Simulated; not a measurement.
# Tl2Ga2Se4, PBE: a self-consistent calculation at fixed positions

Program: an electronic-structure code (development build), plane waves with its own PAW datasets. The cell matches entry 7221239 of the Crystallography Open Database, at 0.980 times its volume per atom.

## Input

Lengths are in Å, energies in eV and positions fractional. Keys for the starting density, mixing and convergence are left out.

```yaml
crystal:
  lattice:
    - [0.0, 0.0, 6.374447]
    - [3.999799, -3.999799, 3.187223]
    - [3.999799, 3.999799, -3.187223]
  atoms:
    - { symbol: Tl, position: [0.25, 0.0, 0.0] }
    - { symbol: Tl, position: [0.75, 0.0, 0.0] }
    - { symbol: Ga, position: [0.75, 0.5, 0.5] }
    - { symbol: Ga, position: [0.25, 0.5, 0.5] }
    - { symbol: Se, position: [0.657, 0.5, 0.814] }
    - { symbol: Se, position: [0.157, 0.186, 0.5] }
    - { symbol: Se, position: [0.343, 0.5, 0.186] }
    - { symbol: Se, position: [0.843, 0.814, 0.5] }
kpoints:
  mp_grid: { grid: [4, 3, 3], shift: [0.0, 0.0, 0.0] }
magnetization:
  spin_polarized: false
scf:
  occupations: { method: fermi_dirac }
  lower_state_search: "off"
hamiltonian:
  pseudopotentials: { kind: paw }
  xc: pbe
basis:
  ecutwfc: 420
```

## Result

- Free energy: -52334.9222 eV per cell, -6541.8653 eV per atom (its zero depends on the PAW datasets)
- Energy extrapolated to zero smearing: -52334.9216 eV per cell
- Valence electrons: 116
- k-points at the start of the run: 14
- Spin: not polarised

Electrons near each atom are the smooth valence density's integral over a sphere (radii in Å: Tl 1.40, Ga 1.40, Se 1.40). The spheres may overlap, only waves up to 11 Å⁻¹ are summed, and the values aren't ionic charges.

| Atom | Electrons |
|---|---|
| Tl 1 | 11.10 |
| Tl 2 | 11.10 |
| Ga 3 | 12.29 |
| Ga 4 | 12.29 |
| Se 5 | 15.10 |
| Se 6 | 15.10 |
| Se 7 | 15.10 |
| Se 8 | 15.10 |

Long-wave Fourier components of the smooth valence density, as its integral over the cell times exp(-iG·r), in electrons:

| h k l | d, Å | Re | Im |
|---|---|---|---|
| 0 0 1 | 5.657 | -19.0 | 0.00 |
| 0 1 0 | 5.657 | -19.0 | 0.00 |
| 0 1 -1 | 4.000 | 18.4 | 0.00 |
| 0 1 1 | 4.000 | 18.4 | 0.00 |
| 2 1 -1 | 3.187 | 12.3 | 0.00 |
| 1 0 1 | 3.120 | -34.3 | 0.00 |
| 1 0 -2 | 3.120 | 34.3 | 0.00 |
| 1 1 -2 | 3.120 | -34.3 | 0.00 |
| 1 -1 0 | 3.120 | 34.3 | 0.00 |
| 1 -1 -1 | 3.120 | -34.3 | 0.00 |
| 1 1 1 | 3.120 | 34.3 | 0.00 |
| 1 2 0 | 3.120 | -34.3 | 0.00 |
| 1 2 -1 | 3.120 | 34.3 | 0.00 |
| 0 0 2 | 2.828 | 36.6 | 0.00 |

This state isn't known to be the ground state.
